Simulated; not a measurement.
# VF3, PBE +U: a self-consistent calculation at fixed positions

Program: an electronic-structure code (development build), plane waves with its own PAW datasets. The cell is a known structure type with other elements put in, at an estimated volume. It was generated, and needn't be a real material.

## Input

Lengths are in Å, energies in eV and positions fractional. Keys for the starting density, mixing and convergence are left out.

```yaml
crystal:
  lattice:
    - [3.87362331, 0.0, 0.0]
    - [0.0, 3.87362331, 0.0]
    - [0.0, 0.0, 3.87362331]
  atoms:
    - { symbol: V, position: [0.0, 0.0, 0.0], spin: 2.0 }
    - { symbol: F, position: [0.5, 0.0, 0.0] }
    - { symbol: F, position: [0.0, 0.5, 0.0] }
    - { symbol: F, position: [0.0, 0.0, 0.5] }
kpoints:
  mp_grid: { grid: [5, 5, 5], shift: [0.5, 0.5, 0.5] }
magnetization:
  spin_polarized: true
scf:
  occupations: { method: fermi_dirac }
hamiltonian:
  pseudopotentials: { kind: paw }
  xc: pbe
  hubbard:
    sites: [{ species: V, l: d, u_eff: 5.45 }]
    projectors: all-electron-ortho-atomic
basis:
  ecutwfc: 420
```

## Result

- Free energy: -5337.9235 eV per cell, -1334.4809 eV per atom (its zero depends on the PAW datasets)
- Energy extrapolated to zero smearing: -5337.9235 eV per cell
- Valence electrons: 34
- k-points at the start of the run: 63 (the crystal's symmetry wasn't imposed)
- Spin: collinear
- Total spin moment of the cell: about 2.0 μB

Electrons near each atom are the smooth valence density's integral over a sphere (radii in Å: V 1.40, F 0.96). The spheres may overlap, only waves up to 11 Å⁻¹ are summed, and the values aren't ionic charges. The spin moments are the program's own, from other spheres that don't overlap.

| Atom | Electrons | Spin moment, μB |
|---|---|---|
| V 1 | 12.76 | 1.54 |
| F 2 | 6.78 | 0.01 |
| F 3 | 6.78 | 0.01 |
| F 4 | 6.78 | 0.01 |

Eigenvalues of the Hubbard occupation matrices (spin up; spin down):

- V 1 3d: 0.09 0.18 0.18 0.99 0.99; 0.06 0.06 0.07 0.16 0.16

Long-wave Fourier components of the smooth valence density, as the integral over the cell of the density times exp(-iG·r), in electrons:

| h k l | d, Å | Re | Im |
|---|---|---|---|
| 0 0 1 | 3.874 | 15.4 | 0.00 |
| 0 1 0 | 3.874 | 15.4 | 0.00 |
| 1 0 0 | 3.874 | 15.4 | 0.00 |
| 0 1 1 | 2.739 | 2.32 | 0.00 |
| 0 1 -1 | 2.739 | 2.44 | 0.00 |
| 1 0 1 | 2.739 | 2.32 | 0.00 |
| 1 0 -1 | 2.739 | 2.44 | 0.00 |
| 1 1 0 | 2.739 | 2.44 | 0.00 |
| 1 -1 0 | 2.739 | 2.32 | 0.00 |
| 1 1 1 | 2.236 | -7.00 | 0.00 |
| 1 1 -1 | 2.236 | -6.91 | 0.00 |
| 1 -1 1 | 2.236 | -7.00 | 0.00 |
| 1 -1 -1 | 2.236 | -7.00 | 0.00 |
| 0 0 2 | 1.937 | 17.1 | 0.00 |

This state isn't known to be the ground state.
